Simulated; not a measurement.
# CaSnB2O6, r2SCAN: a self-consistent calculation at fixed positions

Program: an electronic-structure code (development build), plane waves with its own PAW datasets. The cell is strained, with displaced atoms. It was generated, and needn't be a real material.

## Input

Lengths are in Å, energies in eV and positions fractional. Keys for the starting density, mixing and convergence are left out.

```yaml
crystal:
  lattice:
    - [2.358465, 4.080194, -0.049325]
    - [-2.443311, 4.12918, -0.019472]
    - [-2.447967, 1.348894, 5.283187]
  atoms:
    - { symbol: Ca, position: [0.031496, 0.972185, 0.979558] }
    - { symbol: Sn, position: [0.50023, 0.026789, 0.471409] }
    - { symbol: B, position: [0.218707, 0.542985, 0.706188] }
    - { symbol: B, position: [0.755377, 0.45419, 0.315406] }
    - { symbol: O, position: [0.534691, 0.210683, 0.723621] }
    - { symbol: O, position: [0.26807, 0.765446, 0.725267] }
    - { symbol: O, position: [0.939002, 0.550591, 0.73585] }
    - { symbol: O, position: [0.529295, 0.767196, 0.265164] }
    - { symbol: O, position: [0.722088, 0.216604, 0.288849] }
    - { symbol: O, position: [0.068949, 0.455746, 0.262358] }
kpoints:
  mp_grid: { grid: [5, 5, 4], shift: [0.5, 0.5, 0.5] }
magnetization:
  spin_polarized: false
scf:
  occupations: { method: fermi_dirac }
  lower_state_search: "off"
hamiltonian:
  pseudopotentials: { kind: paw }
  xc: r2scan
basis:
  ecutwfc: 500
```

## Result

- Free energy: -11592.6751 eV per cell, -1159.2675 eV per atom (its zero depends on the PAW datasets)
- Energy extrapolated to zero smearing: -11592.6751 eV per cell
- Valence electrons: 66
- k-points at the start of the run: 50
- Spin: not polarised

Electrons near each atom are the smooth valence density's integral over a sphere (radii in Å: Ca 1.40, Sn 1.40, B 1.15, O 0.95). The spheres may overlap, only waves up to 11 Å⁻¹ are summed, and the values aren't ionic charges.

| Atom | Electrons |
|---|---|
| Ca 1 | 8.64 |
| Sn 2 | 13.14 |
| B 3 | 5.79 |
| B 4 | 5.90 |
| O 5 | 5.86 |
| O 6 | 6.07 |
| O 7 | 5.99 |
| O 8 | 6.10 |
| O 9 | 6.14 |
| O 10 | 5.91 |

Long-wave Fourier components of the smooth valence density, as the integral over the cell of the density times exp(-iG·r), in electrons:

| h k l | d, Å | Re | Im |
|---|---|---|---|
| 0 0 1 | 5.279 | -9.12 | -0.76 |
| 0 1 1 | 4.046 | -5.74 | 2.94 |
| 1 1 0 | 3.989 | -4.29 | 3.12 |
| 1 0 0 | 3.957 | -4.76 | 0.48 |
| 0 1 0 | 3.694 | 6.34 | 0.00 |
| 1 0 -1 | 3.675 | 7.66 | -5.32 |
| 1 1 1 | 3.619 | 6.02 | 1.59 |
| 0 1 2 | 2.879 | 21.8 | 2.81 |
| 1 1 -1 | 2.874 | 18.8 | -5.24 |
| 1 0 1 | 2.823 | 20.4 | 0.88 |
| 0 0 2 | 2.639 | -13.8 | 4.07 |
| 1 0 -2 | 2.532 | 2.53 | -0.71 |
| 0 1 -1 | 2.522 | 1.78 | 3.08 |
| 1 1 2 | 2.487 | 1.59 | -0.63 |

This state isn't known to be the ground state.
